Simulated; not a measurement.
# Mg6Tl2Pb2, a composed functional: a self-consistent calculation at fixed positions

Program: an electronic-structure code (development build), plane waves with its own PAW datasets. The cell is a known structure type with other elements put in, at an estimated volume, with no exact symmetry. It was generated, and needn't be a real material.

## Input

Lengths are in Å, energies in eV and positions fractional. Keys for the starting density, mixing and convergence are left out.

```yaml
crystal:
  lattice:
    - [3.83709731, 0.00453912, 0.00826119]
    - [1.91124467, -6.15579409, 0.00381884]
    - [-0.02117922, -0.00049681, -9.84201314]
  atoms:
    - { symbol: Mg, position: [0.953082, 0.124496, 0.747117] }
    - { symbol: Mg, position: [0.084199, 0.880251, 0.266662] }
    - { symbol: Tl, position: [0.278028, 0.530381, 0.741239] }
    - { symbol: Tl, position: [0.771067, 0.451696, 0.254034] }
    - { symbol: Mg, position: [0.643518, 0.693497, 0.949025] }
    - { symbol: Mg, position: [0.3537, 0.274606, 0.480694] }
    - { symbol: Mg, position: [0.342795, 0.304734, 0.047828] }
    - { symbol: Mg, position: [0.652869, 0.760783, 0.564535] }
    - { symbol: Pb, position: [0.003619, 0.04315, 0.012029] }
    - { symbol: Pb, position: [0.998219, 0.051488, 0.504468] }
kpoints:
  mp_grid: { grid: [5, 3, 2], shift: [0.5, 0.5, 0.0] }
magnetization:
  spin_polarized: false
scf:
  occupations: { method: fermi_dirac }
  lower_state_search: "off"
hamiltonian:
  pseudopotentials: { kind: paw }
  xc: { exchange: rpbe, correlation: lda }
basis:
  ecutwfc: 420
```

## Result

- Free energy: -58774.4541 eV per cell, -5877.4454 eV per atom (its zero depends on the PAW datasets)
- Energy extrapolated to zero smearing: -58774.3839 eV per cell
- Valence electrons: 114
- k-points at the start of the run: 16
- Spin: not polarised

Electrons near each atom are the smooth valence density's integral over a sphere (radii in Å: Mg 1.40, Tl 1.40, Pb 1.40). The spheres may overlap, only waves up to 11 Å⁻¹ are summed, and the values aren't ionic charges.

| Atom | Electrons |
|---|---|
| Mg 1 | 9.10 |
| Mg 2 | 8.96 |
| Tl 3 | 11.45 |
| Tl 4 | 11.40 |
| Mg 5 | 8.87 |
| Mg 6 | 9.40 |
| Mg 7 | 9.17 |
| Mg 8 | 8.99 |
| Pb 9 | 12.46 |
| Pb 10 | 12.74 |

Long-wave Fourier components of the smooth valence density, as its integral over the cell times exp(-iG·r), in electrons:

| h k l | d, Å | Re | Im |
|---|---|---|---|
| 0 0 1 | 9.842 | -2.27 | 2.22 |
| 0 1 0 | 6.158 | 7.33 | -8.35 |
| 0 1 1 | 5.221 | -7.36 | -0.11 |
| 0 1 -1 | 5.220 | -2.07 | 1.15 |
| 0 0 2 | 4.921 | 12.7 | -5.26 |
| 0 1 2 | 3.845 | 16.0 | -7.81 |
| 0 1 -2 | 3.844 | 21.1 | -5.43 |
| 1 0 0 | 3.666 | 13.8 | -1.99 |
| 1 1 0 | 3.661 | 15.6 | -6.54 |
| 1 0 -1 | 3.440 | -3.54 | 3.67 |
| 1 1 -1 | 3.436 | 6.21 | -0.99 |
| 1 0 1 | 3.431 | 2.15 | -3.34 |
| 1 1 1 | 3.427 | -2.14 | -3.65 |
| 0 0 3 | 3.281 | 3.62 | 3.15 |

This state isn't known to be the ground state.
